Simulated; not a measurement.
# C2Ru4, PBE: a self-consistent calculation at fixed positions

Program: an electronic-structure code (development build), plane waves with its own PAW datasets. The cell is a known structure type with other elements put in, at an estimated volume. It was generated, and needn't be a real material.

## Input

Lengths are in Å, energies in eV and positions fractional. Keys for the starting density, mixing and convergence are left out.

```yaml
crystal:
  lattice:
    - [0.0, 3.141102, 3.141102]
    - [3.141102, 0.0, 3.141102]
    - [3.141102, 3.141102, 0.0]
  atoms:
    - { symbol: C, position: [0.0, 0.0, 0.0] }
    - { symbol: C, position: [0.25, 0.25, 0.25] }
    - { symbol: Ru, position: [0.625, 0.625, 0.625] }
    - { symbol: Ru, position: [0.125, 0.625, 0.625] }
    - { symbol: Ru, position: [0.625, 0.625, 0.125] }
    - { symbol: Ru, position: [0.625, 0.125, 0.625] }
kpoints:
  mp_grid: { grid: [5, 5, 5], shift: [0.0, 0.0, 0.0] }
magnetization:
  spin_polarized: false
scf:
  occupations: { method: fermi_dirac }
  lower_state_search: "off"
hamiltonian:
  pseudopotentials: { kind: paw }
  xc: pbe
total_charge: -1
basis:
  ecutwfc: 420
```

## Result

- Free energy: -23970.2795 eV per cell, -3995.0466 eV per atom (its zero depends on the PAW datasets)
- Energy extrapolated to zero smearing: -23970.1478 eV per cell
- Valence electrons: 73
- k-points at the start of the run: 10
- Spin: not polarised

Electrons near each atom are the smooth valence density's integral over a sphere (radii in Å: C 1.06, Ru 1.40). The spheres may overlap, only waves up to 11 Å⁻¹ are summed, and the values aren't ionic charges.

| Atom | Electrons |
|---|---|
| C 1 | 3.44 |
| C 2 | 3.44 |
| Ru 3 | 17.09 |
| Ru 4 | 17.09 |
| Ru 5 | 17.09 |
| Ru 6 | 17.09 |

Long-wave Fourier components of the smooth valence density, as its integral over the cell times exp(-iG·r), in electrons:

| h k l | d, Å | Re | Im |
|---|---|---|---|
| 0 0 1 | 3.627 | -13.2 | 13.2 |
| 0 1 0 | 3.627 | -13.2 | 13.2 |
| 1 0 0 | 3.627 | -13.2 | 13.2 |
| 1 1 1 | 3.627 | -13.2 | -13.2 |
| 0 1 -1 | 2.221 | 2.88 | 0.00 |
| 1 0 -1 | 2.221 | 2.88 | 0.00 |
| 1 1 2 | 2.221 | 2.88 | 0.00 |
| 1 2 1 | 2.221 | 2.88 | 0.00 |
| 1 -1 0 | 2.221 | 2.88 | 0.00 |
| 2 1 1 | 2.221 | 2.88 | 0.00 |
| 0 1 2 | 1.894 | 8.44 | 8.44 |
| 0 2 1 | 1.894 | 8.44 | 8.44 |
| 1 0 2 | 1.894 | 8.44 | 8.44 |
| 1 1 -1 | 1.894 | 8.44 | -8.44 |

This state isn't known to be the ground state.
